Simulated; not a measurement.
# Zr4H4Se2, a composed functional: a self-consistent calculation at fixed positions

Program: an electronic-structure code (development build), plane waves with its own PAW datasets. The cell is a known structure type with other elements put in, then strained and with its atoms displaced. It was generated, and needn't be a real material.

## Input

Lengths are in Å, energies in eV and positions fractional. Keys for the starting density, mixing and convergence are left out.

```yaml
crystal:
  lattice:
    - [3.528401, -0.001205, -0.002773]
    - [-1.765244, 3.045899, 0.00036]
    - [-0.009845, -0.004207, 12.523344]
  atoms:
    - { symbol: Zr, position: [0.397303, 0.697905, 0.90379] }
    - { symbol: Zr, position: [0.63997, 0.350525, 0.407268] }
    - { symbol: Zr, position: [0.301164, 0.619933, 0.602703] }
    - { symbol: Zr, position: [0.647943, 0.296797, 0.093641] }
    - { symbol: H, position: [0.322174, 0.753194, 0.063284] }
    - { symbol: H, position: [0.736304, 0.276087, 0.594651] }
    - { symbol: H, position: [0.320953, 0.666486, 0.415466] }
    - { symbol: H, position: [0.703747, 0.343465, 0.925688] }
    - { symbol: Se, position: [0.986175, 0.039327, 0.261104] }
    - { symbol: Se, position: [0.958186, 0.015103, 0.745667] }
kpoints:
  mp_grid: { grid: [6, 6, 2], shift: [0.0, 0.5, 0.0] }
magnetization:
  spin_polarized: false
scf:
  occupations: { method: fermi_dirac, width: 0.0794 }
  lower_state_search: "off"
hamiltonian:
  pseudopotentials: { kind: paw }
  xc: { exchange: rpw86, correlation: pbe }
basis:
  ecutwfc: 420
```

## Result

- Free energy: -27966.8518 eV per cell, -2796.6852 eV per atom (its zero depends on the PAW datasets)
- Energy extrapolated to zero smearing: -27966.7907 eV per cell
- Valence electrons: 84
- k-points at the start of the run: 36
- Spin: not polarised

Electrons near each atom are the smooth valence density's integral over a sphere (radii in Å: Zr 1.40, H 0.66, Se 1.40). The spheres may overlap, only waves up to 11 Å⁻¹ are summed, and the values aren't ionic charges.

| Atom | Electrons |
|---|---|
| Zr 1 | 10.20 |
| Zr 2 | 10.15 |
| Zr 3 | 10.28 |
| Zr 4 | 10.20 |
| H 5 | 0.80 |
| H 6 | 0.77 |
| H 7 | 0.74 |
| H 8 | 0.75 |
| Se 9 | 15.26 |
| Se 10 | 15.35 |

Long-wave Fourier components of the smooth valence density, as its integral over the cell times exp(-iG·r), in electrons:

| h k l | d, Å | Re | Im |
|---|---|---|---|
| 0 0 1 | 12.523 | -1.15 | 0.88 |
| 0 0 2 | 6.262 | -12.7 | 0.94 |
| 0 0 3 | 4.174 | 5.26 | -0.67 |
| 0 0 4 | 3.131 | 2.47 | -0.95 |
| 1 -1 0 | 3.054 | 9.11 | 8.22 |
| 1 0 0 | 3.052 | 6.55 | 4.07 |
| 0 1 0 | 3.045 | 9.24 | -4.48 |
| 1 -1 -1 | 2.968 | 9.21 | 0.22 |
| 1 0 -1 | 2.966 | -10.7 | 1.43 |
| 1 -1 1 | 2.966 | -13.9 | 0.23 |
| 1 0 1 | 2.964 | 3.78 | 1.57 |
| 0 1 -1 | 2.959 | 14.1 | 1.61 |
| 0 1 1 | 2.959 | -9.11 | 0.49 |
| 1 -1 -2 | 2.746 | -23.5 | -10.9 |

This state isn't known to be the ground state.
